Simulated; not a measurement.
# SiBS4Li, r2SCAN: a self-consistent calculation at fixed positions

Program: an electronic-structure code (development build), plane waves with its own PAW datasets. The cell is a crystal's, with a point defect. It was generated, and needn't be a real material.

## Input

Lengths are in Å, energies in eV and positions fractional. Keys for the starting density, mixing and convergence are left out.

```yaml
crystal:
  lattice:
    - [-3.788899, 3.696686, 0.07526]
    - [-0.093823, 3.684183, 4.282568]
    - [3.868387, 3.776248, -0.171931]
  atoms:
    - { symbol: Si, position: [0.252835, 0.495721, 0.271675] }
    - { symbol: B, position: [0.748743, 0.50741, 0.745212] }
    - { symbol: S, position: [0.610999, 0.296981, 0.100997] }
    - { symbol: S, position: [0.121084, 0.263311, 0.614896] }
    - { symbol: S, position: [0.84432, 0.78629, 0.859635] }
    - { symbol: S, position: [0.374297, 0.77161, 0.368541] }
    - { symbol: Li, position: [0.011271, 0.989112, 0.99131] }
kpoints:
  mp_grid: { grid: [4, 4, 4], shift: [0.5, 0.0, 0.0] }
magnetization:
  spin_polarized: false
scf:
  occupations: { method: fermi_dirac }
  lower_state_search: "off"
hamiltonian:
  pseudopotentials: { kind: paw }
  xc: r2scan
basis:
  ecutwfc: 500
```

## Result

- Free energy: -4623.7392 eV per cell, -660.5342 eV per atom (its zero depends on the PAW datasets)
- Energy extrapolated to zero smearing: -4623.7144 eV per cell
- Valence electrons: 34
- k-points at the start of the run: 32
- Spin: not polarised

Electrons near each atom are the smooth valence density's integral over a sphere (radii in Å: Si 1.40, B 1.15, S 1.32, Li 1.40). The spheres may overlap, only waves up to 11 Å⁻¹ are summed, and the values aren't ionic charges.

| Atom | Electrons |
|---|---|
| Si 1 | 3.77 |
| B 2 | 2.40 |
| S 3 | 5.41 |
| S 4 | 5.42 |
| S 5 | 5.32 |
| S 6 | 5.39 |
| Li 7 | 3.89 |

Long-wave Fourier components of the smooth valence density, as its integral over the cell times exp(-iG·r), in electrons:

| h k l | d, Å | Re | Im |
|---|---|---|---|
| 0 0 1 | 4.710 | 2.07 | 0.36 |
| 1 1 0 | 4.567 | 2.34 | -0.54 |
| 1 0 0 | 4.461 | 1.47 | -0.02 |
| 0 1 1 | 4.457 | 2.26 | 0.93 |
| 0 1 0 | 4.323 | -1.62 | 0.30 |
| 1 0 -1 | 3.822 | 4.90 | 0.48 |
| 1 1 1 | 3.735 | 4.85 | -0.18 |
| 1 1 -1 | 2.957 | 1.71 | 9.94 |
| 1 0 1 | 2.861 | -1.74 | 9.52 |
| 1 2 1 | 2.793 | -1.93 | -8.53 |
| 1 -1 -1 | 2.779 | 1.44 | -9.36 |
| 0 1 2 | 2.698 | -5.14 | 0.24 |
| 2 1 0 | 2.645 | -4.77 | 0.09 |
| 0 1 -1 | 2.610 | 1.50 | -0.18 |

This state isn't known to be the ground state.
